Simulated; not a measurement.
# Ba3In2Br2O5, a composed functional: a self-consistent calculation at fixed positions

Program: an electronic-structure code (development build), plane waves with its own PAW datasets. The cell is strained, with displaced atoms. It was generated, and needn't be a real material.

## Input

Lengths are in Å, energies in eV and positions fractional. Keys for the starting density, mixing and convergence are left out.

```yaml
crystal:
  lattice:
    - [-0.035999, 4.277844, -0.036152]
    - [4.294741, -0.035999, 0.010266]
    - [2.098178, 2.230772, -13.041103]
  atoms:
    - { symbol: Ba, position: [0.381271, 0.542837, 0.99555] }
    - { symbol: Ba, position: [0.371768, 0.334458, 0.308122] }
    - { symbol: Ba, position: [0.710028, 0.616885, 0.664267] }
    - { symbol: In, position: [0.084789, 0.083008, 0.841497] }
    - { symbol: In, position: [0.88096, 0.87007, 0.15774] }
    - { symbol: Br, position: [0.152666, 0.221521, 0.580226] }
    - { symbol: Br, position: [0.841914, 0.88527, 0.403821] }
    - { symbol: O, position: [0.559543, 0.086774, 0.815367] }
    - { symbol: O, position: [0.111271, 0.52474, 0.829692] }
    - { symbol: O, position: [0.344668, 0.90665, 0.181345] }
    - { symbol: O, position: [0.903398, 0.457094, 0.183706] }
    - { symbol: O, position: [0.013055, 0.969266, 0.990754] }
kpoints:
  mp_grid: { grid: [4, 4, 2], shift: [0.0, 0.0, 0.5] }
magnetization:
  spin_polarized: false
scf:
  occupations: { method: fermi_dirac }
  lower_state_search: "off"
hamiltonian:
  pseudopotentials: { kind: paw }
  xc: { exchange: { b88: 0.1, rpw86: 0.9 }, correlation: pbesol }
basis:
  ecutwfc: 420
```

## Result

- Free energy: -37867.1710 eV per cell, -3155.5976 eV per atom (its zero depends on the PAW datasets)
- Energy extrapolated to zero smearing: -37867.1701 eV per cell
- Valence electrons: 100
- k-points at the start of the run: 16
- Spin: not polarised

Electrons near each atom are the smooth valence density's integral over a sphere (radii in Å: Ba 1.40, In 1.40, Br 1.40, O 0.95). The spheres may overlap, only waves up to 11 Å⁻¹ are summed, and the values aren't ionic charges.

| Atom | Electrons |
|---|---|
| Ba 1 | 7.39 |
| Ba 2 | 7.43 |
| Ba 3 | 7.40 |
| In 4 | 12.09 |
| In 5 | 12.11 |
| Br 6 | 6.21 |
| Br 7 | 6.18 |
| O 8 | 5.64 |
| O 9 | 5.70 |
| O 10 | 5.65 |
| O 11 | 5.81 |
| O 12 | 5.74 |

Long-wave Fourier components of the smooth valence density, as its integral over the cell times exp(-iG·r), in electrons:

| h k l | d, Å | Re | Im |
|---|---|---|---|
| 0 0 1 | 13.027 | 19.6 | -0.79 |
| 0 0 2 | 6.513 | -14.6 | 0.50 |
| 0 0 3 | 4.342 | -17.2 | 5.23 |
| 0 1 0 | 4.240 | 10.5 | 1.68 |
| 0 1 1 | 4.234 | 15.5 | 4.31 |
| 1 0 1 | 4.232 | 12.8 | -4.78 |
| 1 0 0 | 4.209 | 16.6 | -3.98 |
| 1 0 2 | 3.863 | 12.0 | -4.09 |
| 0 1 -1 | 3.856 | -2.29 | 5.06 |
| 0 1 2 | 3.842 | 12.2 | 7.42 |
| 1 0 -1 | 3.812 | 2.59 | -6.42 |
| 1 0 3 | 3.333 | -5.55 | 1.59 |
| 0 1 -2 | 3.321 | -10.7 | -2.16 |
| 0 1 3 | 3.307 | -7.10 | -3.08 |

This state isn't known to be the ground state.
